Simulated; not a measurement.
# RhHoC2, revPBE0: a self-consistent calculation at fixed positions

Program: an electronic-structure code (development build), plane waves with its own PAW datasets. The cell is a known structure type with other elements put in, at an estimated volume. It was generated, and needn't be a real material.

## Input

Lengths are in Å, energies in eV and positions fractional. Keys for the starting density, mixing and convergence are left out.

```yaml
crystal:
  lattice:
    - [-3.577818, 0.0, 0.0]
    - [0.0, -2.273384, 3.047733]
    - [0.0, 2.273384, 3.047733]
  atoms:
    - { symbol: Rh, position: [0.5, 0.612, 0.612] }
    - { symbol: Ho, position: [0.0, 0.0, 0.0] }
    - { symbol: C, position: [0.5, 0.149, 0.455] }
    - { symbol: C, position: [0.5, 0.455, 0.149] }
kpoints:
  mp_grid: { grid: [3, 3, 3], shift: [0, 0, 0] }
magnetization:
  spin_polarized: false
scf:
  occupations: { method: cold, width: 0.0555 }
hamiltonian:
  pseudopotentials: { kind: paw }
  xc: revpbe0
basis:
  ecutwfc: 420
```

## Result

The hybrid ran on the mesh above. Its free energy and density were then corrected to a 5×5×5 mesh, by adding the change that a revPBE run showed between the two meshes.

- Free energy: -18231.7660 eV per cell, -4557.9415 eV per atom (its zero depends on the PAW datasets)
- Valence electrons: 46
- k-points at the start of the run: 8
- Spin: not polarised

Electrons near each atom are the smooth valence density's integral over a sphere (radii in Å: Rh 1.40, Ho 1.40, C 1.06). The spheres may overlap, only waves up to 11 Å⁻¹ are summed, and the values aren't ionic charges.

| Atom | Electrons |
|---|---|
| Rh 1 | 17.23 |
| Ho 2 | 18.92 |
| C 3 | 4.36 |
| C 4 | 4.36 |

Long-wave Fourier components of the smooth valence density, as its integral over the cell times exp(-iG·r), in electrons:

| h k l | d, Å | Re | Im |
|---|---|---|---|
| 0 1 0 | 3.644 | 4.76 | 5.04 |
| 0 0 1 | 3.644 | 4.76 | 5.04 |
| 1 0 0 | 3.578 | -2.71 | 0.00 |
| 0 1 1 | 3.048 | 11.6 | -7.89 |
| 1 0 1 | 2.553 | 19.6 | -3.84 |
| 1 0 -1 | 2.553 | 19.6 | 3.84 |
| 1 1 0 | 2.553 | 19.6 | -3.84 |
| 1 -1 0 | 2.553 | 19.6 | 3.84 |
| 1 1 1 | 2.320 | 12.2 | 6.07 |
| 1 -1 -1 | 2.320 | 12.2 | -6.07 |
| 0 1 -1 | 2.273 | 17.6 | 0.00 |
| 1 1 -1 | 1.919 | 3.46 | 0.00 |
| 1 -1 1 | 1.919 | 3.46 | 0.00 |
| 0 1 2 | 1.855 | 12.4 | 5.66 |

A later search on this cell and these settings reached a state 149 meV per atom lower, so the state above isn't the ground state.
